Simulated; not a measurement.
# S8Be6Sr2, r2SCAN: a self-consistent calculation at fixed positions

Program: an electronic-structure code (development build), plane waves with its own PAW datasets. The cell is a known structure type with other elements put in, at an estimated volume. It was generated, and needn't be a real material.

## Input

Lengths are in Å, energies in eV and positions fractional. Keys for the starting density, mixing and convergence are left out.

```yaml
crystal:
  lattice:
    - [5.445763, 0.0, 0.0]
    - [-2.722881, 4.71617, 0.0]
    - [0.0, 0.0, 10.580854]
  atoms:
    - { symbol: S, position: [0.66667, 0.33333, 0.25] }
    - { symbol: S, position: [0.33333, 0.66667, 0.75] }
    - { symbol: Be, position: [0.0, 0.0, 0.0] }
    - { symbol: Be, position: [0.0, 0.0, 0.5] }
    - { symbol: S, position: [0.66629, 0.0, 0.0] }
    - { symbol: S, position: [0.33371, 0.33371, 0.5] }
    - { symbol: S, position: [0.0, 0.66629, 0.0] }
    - { symbol: S, position: [0.66629, 0.0, 0.5] }
    - { symbol: S, position: [0.33371, 0.33371, 0.0] }
    - { symbol: S, position: [0.0, 0.66629, 0.5] }
    - { symbol: Sr, position: [0.33333, 0.66667, 0.25] }
    - { symbol: Sr, position: [0.66667, 0.33333, 0.75] }
    - { symbol: Be, position: [0.33333, 0.66667, 0.57075] }
    - { symbol: Be, position: [0.33334, 0.66667, 0.92925] }
    - { symbol: Be, position: [0.66667, 0.33333, 0.07075] }
    - { symbol: Be, position: [0.66667, 0.33334, 0.42925] }
kpoints:
  mp_grid: { grid: [4, 4, 2], shift: [0.0, 0.0, 0.5] }
magnetization:
  spin_polarized: false
scf:
  occupations: { method: fermi_dirac }
  lower_state_search: "off"
hamiltonian:
  pseudopotentials: { kind: paw }
  xc: r2scan
basis:
  ecutwfc: 500
```

## Result

- Free energy: -14935.0979 eV per cell, -933.4436 eV per atom (its zero depends on the PAW datasets)
- Energy extrapolated to zero smearing: -14935.0979 eV per cell
- Valence electrons: 80
- k-points at the start of the run: 4
- Spin: not polarised

Electrons near each atom are the smooth valence density's integral over a sphere (radii in Å: S 1.32, Be 1.31, Sr 1.40). The spheres may overlap, only waves up to 11 Å⁻¹ are summed, and the values aren't ionic charges.

| Atom | Electrons |
|---|---|
| S 1 | 5.68 |
| S 2 | 5.68 |
| Be 3 | 3.46 |
| Be 4 | 3.46 |
| S 5 | 5.82 |
| S 6 | 5.82 |
| S 7 | 5.82 |
| S 8 | 5.82 |
| S 9 | 5.82 |
| S 10 | 5.82 |
| Sr 11 | 7.96 |
| Sr 12 | 7.96 |
| Be 13 | 3.26 |
| Be 14 | 3.26 |
| Be 15 | 3.26 |
| Be 16 | 3.26 |

Long-wave Fourier components of the smooth valence density, as its integral over the cell times exp(-iG·r), in electrons:

| h k l | d, Å | Re | Im |
|---|---|---|---|
| 0 0 2 | 5.290 | 10.2 | 0.00 |
| 0 1 0 | 4.716 | -11.4 | 0.00 |
| 1 0 0 | 4.716 | -11.4 | 0.00 |
| 1 -1 0 | 4.716 | -11.4 | 0.00 |
| 0 1 1 | 4.308 | 2.25 | 0.00 |
| 0 1 -1 | 4.308 | -2.25 | 0.00 |
| 1 0 1 | 4.308 | -2.25 | 0.00 |
| 1 0 -1 | 4.308 | 2.25 | 0.00 |
| 1 -1 1 | 4.308 | 2.25 | 0.00 |
| 1 -1 -1 | 4.308 | -2.25 | 0.00 |
| 0 1 2 | 3.520 | 9.57 | 0.00 |
| 0 1 -2 | 3.520 | 9.57 | 0.00 |
| 1 0 2 | 3.520 | 9.57 | 0.00 |
| 1 0 -2 | 3.520 | 9.57 | 0.00 |

This state isn't known to be the ground state.
